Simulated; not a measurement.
# Pd6Pb4Co2, a composed functional: a self-consistent calculation at fixed positions

Program: an electronic-structure code (development build), plane waves with its own PAW datasets. The cell is a known structure type with other elements put in, then strained and with its atoms displaced. It was generated, and needn't be a real material.

## Input

Lengths are in Å, energies in eV and positions fractional. Keys for the starting density, mixing and convergence are left out.

```yaml
crystal:
  lattice:
    - [5.769081, 3.387208, -0.105685]
    - [5.716342, -3.296066, -0.134087]
    - [0.117449, -0.024043, -5.620622]
  atoms:
    - { symbol: Pd, position: [0.947222, 0.027793, 0.01769] }
    - { symbol: Pd, position: [0.036098, 0.941244, 0.455072] }
    - { symbol: Pb, position: [0.652012, 0.016309, 0.712977] }
    - { symbol: Pb, position: [0.382446, 0.994247, 0.235652] }
    - { symbol: Pb, position: [0.05208, 0.338396, 0.740125] }
    - { symbol: Pb, position: [0.014142, 0.595339, 0.179719] }
    - { symbol: Co, position: [0.26765, 0.713407, 0.816106] }
    - { symbol: Co, position: [0.718, 0.271318, 0.305948] }
    - { symbol: Pd, position: [0.366311, 0.378799, 0.944385] }
    - { symbol: Pd, position: [0.613058, 0.665979, 0.455487] }
    - { symbol: Pd, position: [0.683809, 0.52539, 0.000416] }
    - { symbol: Pd, position: [0.384764, 0.380246, 0.490674] }
kpoints:
  mp_grid: { grid: [3, 3, 3], shift: [0.5, 0.5, 0.5] }
magnetization:
  spin_polarized: false
scf:
  occupations: { method: fermi_dirac, width: 0.0394 }
  lower_state_search: "off"
hamiltonian:
  pseudopotentials: { kind: paw }
  xc: { exchange: rpbe, correlation: none }
basis:
  ecutwfc: 420
```

## Result

- Free energy: -98800.1827 eV per cell, -8233.3486 eV per atom (its zero depends on the PAW datasets)
- Energy extrapolated to zero smearing: -98800.1407 eV per cell
- Valence electrons: 198
- k-points at the start of the run: 14
- Spin: not polarised

Electrons near each atom are the smooth valence density's integral over a sphere (radii in Å: Pd 1.40, Pb 1.40, Co 1.39). The spheres may overlap, only waves up to 11 Å⁻¹ are summed, and the values aren't ionic charges.

| Atom | Electrons |
|---|---|
| Pd 1 | 17.59 |
| Pd 2 | 17.49 |
| Pb 3 | 12.29 |
| Pb 4 | 12.30 |
| Pb 5 | 12.24 |
| Pb 6 | 12.29 |
| Co 7 | 17.02 |
| Co 8 | 17.26 |
| Pd 9 | 17.99 |
| Pd 10 | 17.58 |
| Pd 11 | 17.53 |
| Pd 12 | 17.69 |

Long-wave Fourier components of the smooth valence density, as its integral over the cell times exp(-iG·r), in electrons:

| h k l | d, Å | Re | Im |
|---|---|---|---|
| 1 0 0 | 5.816 | -8.08 | 0.89 |
| 1 1 0 | 5.738 | 32.8 | 10.2 |
| 0 1 0 | 5.735 | -14.5 | -6.84 |
| 0 0 1 | 5.617 | 3.64 | -5.61 |
| 1 1 1 | 4.101 | -7.69 | -3.80 |
| 0 1 1 | 4.072 | -14.7 | -8.10 |
| 1 0 1 | 4.067 | 30.4 | -3.62 |
| 1 0 -1 | 4.013 | -8.73 | -0.46 |
| 0 1 -1 | 3.957 | -5.67 | 2.71 |
| 1 1 -1 | 3.933 | 14.0 | 3.75 |
| 2 1 0 | 3.343 | 40.4 | 5.51 |
| 1 -1 0 | 3.341 | 19.5 | -1.77 |
| 1 2 0 | 3.297 | 37.4 | 5.00 |
| 2 1 1 | 2.914 | 48.7 | -2.35 |

This state isn't known to be the ground state.
